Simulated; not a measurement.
# O8Mg2Na4Si2, r2SCAN: a self-consistent calculation at fixed positions

Program: an electronic-structure code (development build), plane waves with its own PAW datasets. The cell is a slab in vacuum. It was generated, and needn't be a real material.

## Input

Lengths are in Å, energies in eV and positions fractional. Keys for the starting density, mixing and convergence are left out.

```yaml
crystal:
  lattice:
    - [5.568407, 0.0, 0.0]
    - [0.098623, 7.039377, 0.0]
    - [0.0, 0.0, 20.74404758]
  atoms:
    - { symbol: O, position: [0.64312, 0.286468, 0.57303939] }
    - { symbol: O, position: [0.421251, 0.779216, 0.44685888] }
    - { symbol: O, position: [0.757001, 0.740647, 0.54410304] }
    - { symbol: O, position: [0.298903, 0.226813, 0.4097561] }
    - { symbol: Mg, position: [0.226165, 0.000764, 0.45948704] }
    - { symbol: Mg, position: [0.872656, 0.520756, 0.5902439] }
    - { symbol: O, position: [0.256785, 0.071942, 0.55266748] }
    - { symbol: O, position: [0.799656, 0.567393, 0.42573394] }
    - { symbol: O, position: [0.217715, 0.449738, 0.56911816] }
    - { symbol: O, position: [0.867691, 0.948022, 0.43866936] }
    - { symbol: Na, position: [0.21812, 0.514291, 0.45513835] }
    - { symbol: Na, position: [0.853491, 0.013508, 0.58817901] }
    - { symbol: Na, position: [0.689127, 0.257596, 0.4598365] }
    - { symbol: Na, position: [0.391077, 0.761347, 0.5884218] }
    - { symbol: Si, position: [0.707562, 0.755588, 0.46094377] }
    - { symbol: Si, position: [0.379564, 0.266319, 0.59023355] }
kpoints:
  mp_grid: { grid: [3, 3, 1], shift: [0.5, 0.0, 0.0] }
magnetization:
  spin_polarized: false
scf:
  occupations: { method: fermi_dirac }
  lower_state_search: "off"
hamiltonian:
  pseudopotentials: { kind: paw }
  xc: r2scan
efield:
  axis: 3
  dipole_correction: true
basis:
  ecutwfc: 500
```

## Result

- Free energy: -15643.6341 eV per cell, -977.7271 eV per atom (its zero depends on the PAW datasets)
- Energy extrapolated to zero smearing: -15643.4598 eV per cell
- Valence electrons: 112
- k-points at the start of the run: 5
- Spin: not polarised

Electrons near each atom are the smooth valence density's integral over a sphere (radii in Å: O 0.95, Mg 1.40, Na 1.40, Si 1.40). The spheres may overlap, only waves up to 11 Å⁻¹ are summed, and the values aren't ionic charges.

| Atom | Electrons |
|---|---|
| O 1 | 5.91 |
| O 2 | 5.86 |
| O 3 | 5.81 |
| O 4 | 5.45 |
| Mg 5 | 9.75 |
| Mg 6 | 9.27 |
| O 7 | 5.76 |
| O 8 | 5.75 |
| O 9 | 5.82 |
| O 10 | 5.74 |
| Na 11 | 8.41 |
| Na 12 | 8.39 |
| Na 13 | 8.31 |
| Na 14 | 8.34 |
| Si 15 | 6.72 |
| Si 16 | 6.29 |

Long-wave Fourier components of the smooth valence density, as its integral over the cell times exp(-iG·r), in electrons:

| h k l | d, Å | Re | Im |
|---|---|---|---|
| 0 0 1 | 20.744 | -101 | 6.97 |
| 0 0 2 | 10.372 | 71.5 | -9.88 |
| 0 1 0 | 7.039 | 0.29 | 1.03 |
| 0 0 3 | 6.915 | -32.6 | 6.89 |
| 0 1 1 | 6.666 | -1.74 | -3.26 |
| 0 1 -1 | 6.666 | 0.12 | 0.65 |
| 0 1 2 | 5.825 | 3.63 | 5.15 |
| 0 1 -2 | 5.825 | 0.64 | -1.50 |
| 1 0 0 | 5.568 | -1.60 | -0.53 |
| 1 0 1 | 5.378 | -2.32 | 1.59 |
| 1 0 -1 | 5.378 | 5.48 | 0.03 |
| 0 0 4 | 5.186 | -5.30 | 1.23 |
| 0 1 3 | 4.933 | -4.98 | -5.74 |
| 0 1 -3 | 4.933 | -2.34 | 1.85 |

This state isn't known to be the ground state.
